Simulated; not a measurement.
# HgO2Cs2, r2SCAN: a self-consistent calculation at fixed positions

Program: an electronic-structure code (development build), plane waves with its own PAW datasets. The cell is a known structure type with other elements put in, at an estimated volume. It was generated, and needn't be a real material.

## Input

Lengths are in Å, energies in eV and positions fractional. Keys for the starting density, mixing and convergence are left out.

```yaml
crystal:
  lattice:
    - [0.0, 4.180845, 0.0]
    - [4.180845, 0.0, 0.0]
    - [2.090423, 2.090423, -7.191478]
  atoms:
    - { symbol: Hg, position: [0.0, 0.0, 0.0] }
    - { symbol: O, position: [0.1387, 0.1387, 0.7226] }
    - { symbol: O, position: [0.8613, 0.8613, 0.2774] }
    - { symbol: Cs, position: [0.333, 0.333, 0.334] }
    - { symbol: Cs, position: [0.667, 0.667, 0.666] }
kpoints:
  mp_grid: { grid: [5, 5, 3], shift: [0.0, 0.0, 0.0] }
magnetization:
  spin_polarized: false
scf:
  occupations: { method: methfessel_paxton, width: 0.2017 }
  lower_state_search: "off"
hamiltonian:
  pseudopotentials: { kind: paw }
  xc: r2scan
basis:
  ecutwfc: 500
```

## Result

- Free energy: -26337.1855 eV per cell, -5267.4371 eV per atom (its zero depends on the PAW datasets)
- Energy extrapolated to zero smearing: -26337.1855 eV per cell
- Valence electrons: 50
- k-points at the start of the run: 24
- Spin: not polarised

Electrons near each atom are the smooth valence density's integral over a sphere (radii in Å: Hg 1.40, O 0.95, Cs 1.40). The spheres may overlap, only waves up to 11 Å⁻¹ are summed, and the values aren't ionic charges.

| Atom | Electrons |
|---|---|
| Hg 1 | 18.83 |
| O 2 | 5.62 |
| O 3 | 5.62 |
| Cs 4 | 6.73 |
| Cs 5 | 6.73 |

Long-wave Fourier components of the smooth valence density, as its integral over the cell times exp(-iG·r), in electrons:

| h k l | d, Å | Re | Im |
|---|---|---|---|
| 0 0 1 | 7.191 | 8.81 | 0.00 |
| 0 1 0 | 4.015 | 17.2 | 0.00 |
| 1 0 0 | 4.015 | 17.2 | 0.00 |
| 0 1 1 | 4.015 | 17.2 | 0.00 |
| 1 0 1 | 4.015 | 17.2 | 0.00 |
| 0 0 2 | 3.596 | 0.37 | 0.00 |
| 0 1 2 | 3.151 | 11.4 | 0.00 |
| 0 1 -1 | 3.151 | 11.4 | 0.00 |
| 1 0 2 | 3.151 | 11.4 | 0.00 |
| 1 0 -1 | 3.151 | 11.4 | 0.00 |
| 1 1 1 | 2.956 | 27.1 | 0.00 |
| 1 -1 0 | 2.956 | 27.1 | 0.00 |
| 1 1 0 | 2.734 | 7.57 | 0.00 |
| 1 1 2 | 2.734 | 7.57 | 0.00 |

This state isn't known to be the ground state.
